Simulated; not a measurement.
# SnLuBi, r2SCAN: a self-consistent calculation at fixed positions

Program: an electronic-structure code (development build), plane waves with its own PAW datasets. The cell is a known structure type with other elements put in, then strained and with its atoms displaced. It was generated, and needn't be a real material.

## Input

Lengths are in Å, energies in eV and positions fractional. Keys for the starting density, mixing and convergence are left out.

```yaml
crystal:
  lattice:
    - [-0.086032, 3.607524, 3.473115]
    - [3.619428, -0.096684, 3.483766]
    - [3.569671, 3.568419, -0.046927]
  atoms:
    - { symbol: Sn, position: [0.000896, 0.011137, 0.978942] }
    - { symbol: Lu, position: [0.481028, 0.489579, 0.509303] }
    - { symbol: Bi, position: [0.27066, 0.243756, 0.26887] }
kpoints:
  mp_grid: { grid: [4, 4, 4], shift: [0.0, 0.0, 0.5] }
magnetization:
  spin_polarized: false
scf:
  occupations: { method: fermi_dirac, width: 0.0684 }
  lower_state_search: "off"
hamiltonian:
  pseudopotentials: { kind: paw }
  xc: r2scan
basis:
  ecutwfc: 500
```

## Result

- Free energy: -33193.0014 eV per cell, -11064.3338 eV per atom (its zero depends on the PAW datasets)
- Energy extrapolated to zero smearing: -33192.9896 eV per cell
- Valence electrons: 54
- k-points at the start of the run: 32
- Spin: not polarised

Electrons near each atom are the smooth valence density's integral over a sphere (radii in Å: Sn 1.40, Lu 1.40, Bi 1.40). The spheres may overlap, only waves up to 11 Å⁻¹ are summed, and the values aren't ionic charges.

| Atom | Electrons |
|---|---|
| Sn 1 | 12.23 |
| Lu 2 | 22.79 |
| Bi 3 | 13.08 |

Long-wave Fourier components of the smooth valence density, as its integral over the cell times exp(-iG·r), in electrons:

| h k l | d, Å | Re | Im |
|---|---|---|---|
| 0 1 0 | 4.204 | -9.27 | -12.6 |
| 1 0 0 | 4.187 | -10.9 | -12.9 |
| 0 0 1 | 4.131 | -11.0 | -7.83 |
| 1 1 1 | 4.058 | -7.34 | 8.15 |
| 0 1 1 | 3.635 | 18.8 | 1.50 |
| 1 0 1 | 3.634 | 19.0 | 4.75 |
| 1 1 0 | 3.501 | 18.2 | 3.57 |
| 1 -1 0 | 2.620 | 29.6 | 0.16 |
| 0 1 -1 | 2.542 | 28.5 | 1.55 |
| 1 0 -1 | 2.535 | 28.5 | 1.70 |
| 1 1 2 | 2.523 | 28.1 | 0.26 |
| 1 2 1 | 2.509 | 27.9 | 1.75 |
| 2 1 1 | 2.501 | 27.5 | 1.95 |
| 1 -1 1 | 2.215 | -9.54 | -3.76 |

This state isn't known to be the ground state.
